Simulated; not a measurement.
# Nd3GaN, PBE: a self-consistent calculation at fixed positions

Program: an electronic-structure code (development build), plane waves with its own PAW datasets. The cell is strained, with displaced atoms. It was generated, and needn't be a real material.

## Input

Lengths are in Å, energies in eV and positions fractional. Keys for the starting density, mixing and convergence are left out.

```yaml
crystal:
  lattice:
    - [5.148501, 0.061818, 0.144668]
    - [0.061818, 5.417604, -0.045518]
    - [0.144668, -0.045518, 5.205007]
  atoms:
    - { symbol: Nd, position: [0.051634, 0.565509, 0.502548] }
    - { symbol: Nd, position: [0.449234, 0.032603, 0.50299] }
    - { symbol: Nd, position: [0.497101, 0.546477, 0.965587] }
    - { symbol: Ga, position: [0.530746, 0.513243, 0.447633] }
    - { symbol: "N", position: [0.979389, 0.052025, 0.012374] }
kpoints:
  mp_grid: { grid: [4, 4, 4], shift: [0.5, 0.5, 0.0] }
magnetization:
  spin_polarized: false
scf:
  occupations: { method: fermi_dirac }
  lower_state_search: "off"
hamiltonian:
  pseudopotentials: { kind: paw }
  xc: pbe
basis:
  ecutwfc: 420
```

## Result

- Free energy: -26149.8656 eV per cell, -5229.9731 eV per atom (its zero depends on the PAW datasets)
- Energy extrapolated to zero smearing: -26149.0118 eV per cell
- Valence electrons: 60
- k-points at the start of the run: 32
- Spin: not polarised

Electrons near each atom are the smooth valence density's integral over a sphere (radii in Å: Nd 1.40, Ga 1.40, N 1.02). The spheres may overlap, only waves up to 11 Å⁻¹ are summed, and the values aren't ionic charges.

| Atom | Electrons |
|---|---|
| Nd 1 | 11.72 |
| Nd 2 | 11.60 |
| Nd 3 | 11.68 |
| Ga 4 | 12.83 |
| N 5 | 4.21 |

Long-wave Fourier components of the smooth valence density, as its integral over the cell times exp(-iG·r), in electrons:

| h k l | d, Å | Re | Im |
|---|---|---|---|
| 0 1 0 | 5.416 | -16.8 | 4.68 |
| 0 0 1 | 5.198 | -17.1 | -1.46 |
| 1 0 0 | 5.141 | -17.2 | -4.04 |
| 0 1 -1 | 3.785 | 5.69 | -2.78 |
| 1 1 0 | 3.775 | 7.62 | -1.19 |
| 1 0 1 | 3.763 | 6.37 | 4.97 |
| 0 1 1 | 3.717 | 4.99 | -0.10 |
| 1 -1 0 | 3.685 | 6.39 | -1.55 |
| 1 0 -1 | 3.557 | 4.85 | 2.43 |
| 1 1 1 | 3.097 | 12.6 | -5.86 |
| 1 -1 1 | 3.083 | 12.7 | 6.40 |
| 1 1 -1 | 3.014 | 13.1 | -1.82 |
| 1 -1 -1 | 2.934 | 12.9 | 10.0 |
| 0 2 0 | 2.708 | 24.6 | -12.9 |

This state isn't known to be the ground state.
